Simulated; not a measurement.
# BeHf, a composed functional: a self-consistent calculation at fixed positions

Program: an electronic-structure code (development build), plane waves with its own PAW datasets. The cell is a known structure type with other elements put in, at an estimated volume. It was generated, and needn't be a real material.

## Input

Lengths are in Å, energies in eV and positions fractional. Keys for the starting density, mixing and convergence are left out.

```yaml
crystal:
  lattice:
    - [0.0, 2.375636, 2.375636]
    - [2.375636, 0.0, 2.375636]
    - [2.375636, 2.375636, 0.0]
  atoms:
    - { symbol: Be, position: [0.0, 0.0, 0.0] }
    - { symbol: Hf, position: [0.25, 0.25, 0.25] }
kpoints:
  mp_grid: { grid: [4, 4, 4], shift: [0, 0, 0] }
magnetization:
  spin_polarized: false
scf:
  occupations: { method: gaussian, width: 0.1184 }
hamiltonian:
  pseudopotentials: { kind: paw }
  xc:
    exchange: pbe
    correlation: pbe
    exx: { coeff: 0.454, omega: 0.134 }
basis:
  ecutwfc: 420
```

## Result

The hybrid ran on the mesh above. Its free energy and density were then corrected to a 7×7×7 mesh, by adding the change that a PBE run showed between the two meshes.

- Free energy: -15808.8637 eV per cell, -7904.4318 eV per atom (its zero depends on the PAW datasets)
- Valence electrons: 28
- k-points at the start of the run: 8
- Spin: not polarised

Electrons near each atom are the smooth valence density's integral over a sphere (radii in Å: Be 1.31, Hf 1.40). The spheres may overlap, only waves up to 11 Å⁻¹ are summed, and the values aren't ionic charges.

| Atom | Electrons |
|---|---|
| Be 1 | 3.69 |
| Hf 2 | 24.61 |

Long-wave Fourier components of the smooth valence density, as its integral over the cell times exp(-iG·r), in electrons:

| h k l | d, Å | Re | Im |
|---|---|---|---|
| 0 0 1 | 2.743 | 0.53 | -16.3 |
| 0 1 0 | 2.743 | 0.53 | -16.3 |
| 1 0 0 | 2.743 | 0.53 | -16.3 |
| 1 1 1 | 2.743 | 0.53 | 16.3 |
| 0 1 1 | 2.376 | -14.2 | 0.00 |
| 1 0 1 | 2.376 | -14.2 | 0.00 |
| 1 1 0 | 2.376 | -14.2 | 0.00 |
| 0 1 -1 | 1.680 | 9.56 | 0.00 |
| 1 0 -1 | 1.680 | 9.56 | 0.00 |
| 1 1 2 | 1.680 | 9.56 | 0.00 |
| 1 2 1 | 1.680 | 9.56 | 0.00 |
| 1 -1 0 | 1.680 | 9.56 | 0.00 |
| 2 1 1 | 1.680 | 9.56 | 0.00 |
| 0 1 2 | 1.433 | -0.10 | 7.06 |

This state isn't known to be the ground state.
